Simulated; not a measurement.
# HoCl2, HSE06: a self-consistent calculation at fixed positions

Program: an electronic-structure code (development build), plane waves with its own PAW datasets. The system is an isolated atom, molecule or cluster in a periodic box.

## Input

Lengths are in Å, energies in eV and positions fractional. Keys for the starting density, mixing and convergence are left out.

```yaml
crystal:
  lattice:
    - [15.060424, 0.0, 0.0]
    - [0.0, 15.060424, 0.0]
    - [0.0, 0.0, 15.060424]
  atoms:
    - { symbol: Ho, position: [0.5, 0.5, 0.5], spin: 4 }
    - { symbol: Cl, position: [0.645908849, 0.5, 0.601221422] }
    - { symbol: Cl, position: [0.354091151, 0.5, 0.601221422] }
kpoints:
  mp_grid: { grid: [1, 1, 1], shift: [0, 0, 0] }
magnetization:
  spin_polarized: true
scf:
  occupations: { method: fermi_dirac, width: 0.0585 }
hamiltonian:
  pseudopotentials: { kind: paw }
  xc: hse06
basis:
  ecutwfc: 420
```

## Result

- Free energy: -13483.6344 eV per cell, -4494.5448 eV per atom (its zero depends on the PAW datasets)
- Energy extrapolated to zero smearing: -13483.6344 eV per cell
- Valence electrons: 35
- k-points at the start of the run: 1
- Spin: collinear
- Total spin moment of the cell: about 3.0 μB

Electrons near each atom are the smooth valence density's integral over a sphere (radii in Å: Ho 1.40, Cl 1.28). The spheres may overlap, only waves up to 11 Å⁻¹ are summed, and the values aren't ionic charges. The spin moments are the program's own, from other spheres that don't overlap.

| Atom | Electrons | Spin moment, μB |
|---|---|---|
| Ho 1 | 18.91 | 3.01 |
| Cl 2 | 6.19 | -0.01 |
| Cl 3 | 6.19 | -0.01 |

Long-wave Fourier components of the smooth valence density, as its integral over the cell times exp(-iG·r), in electrons:

| h k l | d, Å | Re | Im |
|---|---|---|---|
| 0 0 1 | 15.060 | -31.4 | 8.74 |
| 0 1 0 | 15.060 | -34.2 | 0.00 |
| 1 0 0 | 15.060 | -28.5 | 0.00 |
| 0 1 1 | 10.649 | 30.7 | -8.46 |
| 0 1 -1 | 10.649 | 30.7 | 8.46 |
| 1 0 1 | 10.649 | 26.2 | -5.22 |
| 1 0 -1 | 10.649 | 26.2 | 5.22 |
| 1 1 0 | 10.649 | 27.9 | 0.00 |
| 1 -1 0 | 10.649 | 27.9 | 0.00 |
| 1 1 1 | 8.695 | -25.7 | 5.05 |
| 1 1 -1 | 8.695 | -25.7 | -5.05 |
| 1 -1 1 | 8.695 | -25.7 | 5.05 |
| 1 -1 -1 | 8.695 | -25.7 | -5.05 |
| 0 0 2 | 7.530 | 22.7 | -12.8 |

This state isn't known to be the ground state.
